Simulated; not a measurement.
# Bi2Mg2Ba, PBE: a self-consistent calculation at fixed positions

Program: an electronic-structure code (development build), plane waves with its own PAW datasets. The cell is strained, with displaced atoms. It was generated, and needn't be a real material.

## Input

Lengths are in Å, energies in eV and positions fractional. Keys for the starting density, mixing and convergence are left out.

```yaml
crystal:
  lattice:
    - [2.448964, 4.195161, -0.012058]
    - [-2.472611, 4.208814, 0.08275]
    - [-0.160354, 0.069031, 8.162581]
  atoms:
    - { symbol: Bi, position: [0.310279, 0.340657, 0.259179] }
    - { symbol: Bi, position: [0.674127, 0.661131, 0.739179] }
    - { symbol: Mg, position: [0.329895, 0.335382, 0.627503] }
    - { symbol: Mg, position: [0.66415, 0.680799, 0.370445] }
    - { symbol: Ba, position: [0.994386, 0.991415, 0.999293] }
kpoints:
  mp_grid: { grid: [4, 4, 3], shift: [0.5, 0.5, 0.5] }
magnetization:
  spin_polarized: false
scf:
  occupations: { method: fermi_dirac }
  lower_state_search: "off"
hamiltonian:
  pseudopotentials: { kind: paw }
  xc: pbe
basis:
  ecutwfc: 420
```

## Result

- Free energy: -34593.3725 eV per cell, -6918.6745 eV per atom (its zero depends on the PAW datasets)
- Energy extrapolated to zero smearing: -34593.3718 eV per cell
- Valence electrons: 60
- k-points at the start of the run: 24
- Spin: not polarised

Electrons near each atom are the smooth valence density's integral over a sphere (radii in Å: Bi 1.40, Mg 1.40, Ba 1.40). The spheres may overlap, only waves up to 11 Å⁻¹ are summed, and the values aren't ionic charges.

| Atom | Electrons |
|---|---|
| Bi 1 | 13.02 |
| Bi 2 | 13.02 |
| Mg 3 | 8.83 |
| Mg 4 | 8.83 |
| Ba 5 | 7.37 |

Long-wave Fourier components of the smooth valence density, as the integral over the cell of the density times exp(-iG·r), in electrons:

| h k l | d, Å | Re | Im |
|---|---|---|---|
| 0 0 1 | 8.157 | -6.26 | -0.05 |
| 0 1 0 | 4.254 | -13.5 | 0.74 |
| 1 0 0 | 4.236 | -11.4 | -0.39 |
| 1 1 0 | 4.202 | -14.8 | 0.25 |
| 0 0 2 | 4.079 | -16.1 | -0.18 |
| 0 1 1 | 3.839 | 3.65 | -0.36 |
| 1 0 -1 | 3.798 | 19.0 | 0.91 |
| 1 1 1 | 3.761 | 18.1 | 1.38 |
| 1 0 1 | 3.721 | 2.48 | -0.37 |
| 1 1 -1 | 3.710 | 4.21 | -0.77 |
| 0 1 -1 | 3.709 | 16.9 | 0.33 |
| 0 1 2 | 3.008 | 1.35 | 0.73 |
| 1 0 -2 | 2.975 | 20.6 | 0.34 |
| 1 1 2 | 2.951 | 22.3 | 0.44 |

This state isn't known to be the ground state.
